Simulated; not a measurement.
# Nb2O2CaAs2, a composed functional: a self-consistent calculation at fixed positions

Program: an electronic-structure code (development build), plane waves with its own PAW datasets. The cell is a known structure type with other elements put in, at an estimated volume. It was generated, and needn't be a real material.

## Input

Lengths are in Å, energies in eV and positions fractional. Keys for the starting density, mixing and convergence are left out.

```yaml
crystal:
  lattice:
    - [2.66052421, 4.60816189, 0.0]
    - [-2.66052421, 4.60816189, 0.0]
    - [0.0, 0.0, 7.87885089]
  atoms:
    - { symbol: Nb, position: [0.6667, 0.6666, 0.7] }
    - { symbol: Nb, position: [0.3333, 0.3334, 0.3] }
    - { symbol: O, position: [0.6667, 0.6666, 0.45] }
    - { symbol: O, position: [0.3333, 0.3334, 0.55] }
    - { symbol: Ca, position: [0.0, 0.0, 0.0] }
    - { symbol: As, position: [0.6667, 0.6666, 0.25] }
    - { symbol: As, position: [0.3333, 0.3334, 0.75] }
kpoints:
  mp_grid: { grid: [4, 4, 3], shift: [0.0, 0.0, 0.5] }
magnetization:
  spin_polarized: false
scf:
  occupations: { method: fermi_dirac, width: 0.1469 }
  lower_state_search: "off"
hamiltonian:
  pseudopotentials: { kind: paw }
  xc: { exchange: { rpbe: 0.77, b88: 0.23 }, correlation: pbesol }
basis:
  ecutwfc: 420
```

## Result

- Free energy: -21834.7651 eV per cell, -3119.2522 eV per atom (its zero depends on the PAW datasets)
- Energy extrapolated to zero smearing: -21834.3939 eV per cell
- Valence electrons: 78
- k-points at the start of the run: 17
- Spin: not polarised

Electrons near each atom are the smooth valence density's integral over a sphere (radii in Å: Nb 1.40, O 0.95, Ca 1.40, As 1.40). The spheres may overlap, only waves up to 11 Å⁻¹ are summed, and the values aren't ionic charges.

| Atom | Electrons |
|---|---|
| Nb 1 | 11.13 |
| Nb 2 | 11.13 |
| O 3 | 5.96 |
| O 4 | 5.96 |
| Ca 5 | 8.28 |
| As 6 | 15.03 |
| As 7 | 15.03 |

Long-wave Fourier components of the smooth valence density, as its integral over the cell times exp(-iG·r), in electrons:

| h k l | d, Å | Re | Im |
|---|---|---|---|
| 0 0 1 | 7.879 | -9.19 | 0.00 |
| 0 1 0 | 4.608 | -19.8 | 0.00 |
| 1 0 0 | 4.608 | -19.8 | 0.00 |
| 1 1 0 | 4.608 | -19.8 | 0.00 |
| 0 1 1 | 3.978 | 22.9 | 0.00 |
| 0 1 -1 | 3.978 | 5.53 | 0.00 |
| 1 0 1 | 3.978 | 22.9 | 0.00 |
| 1 0 -1 | 3.978 | 5.52 | 0.00 |
| 1 1 1 | 3.978 | 5.52 | 0.00 |
| 1 1 -1 | 3.978 | 22.9 | 0.00 |
| 0 0 2 | 3.939 | -22.6 | 0.00 |
| 0 1 2 | 2.994 | 20.0 | 0.00 |
| 0 1 -2 | 2.994 | 14.8 | 0.00 |
| 1 0 2 | 2.994 | 20.0 | 0.00 |

This state isn't known to be the ground state.
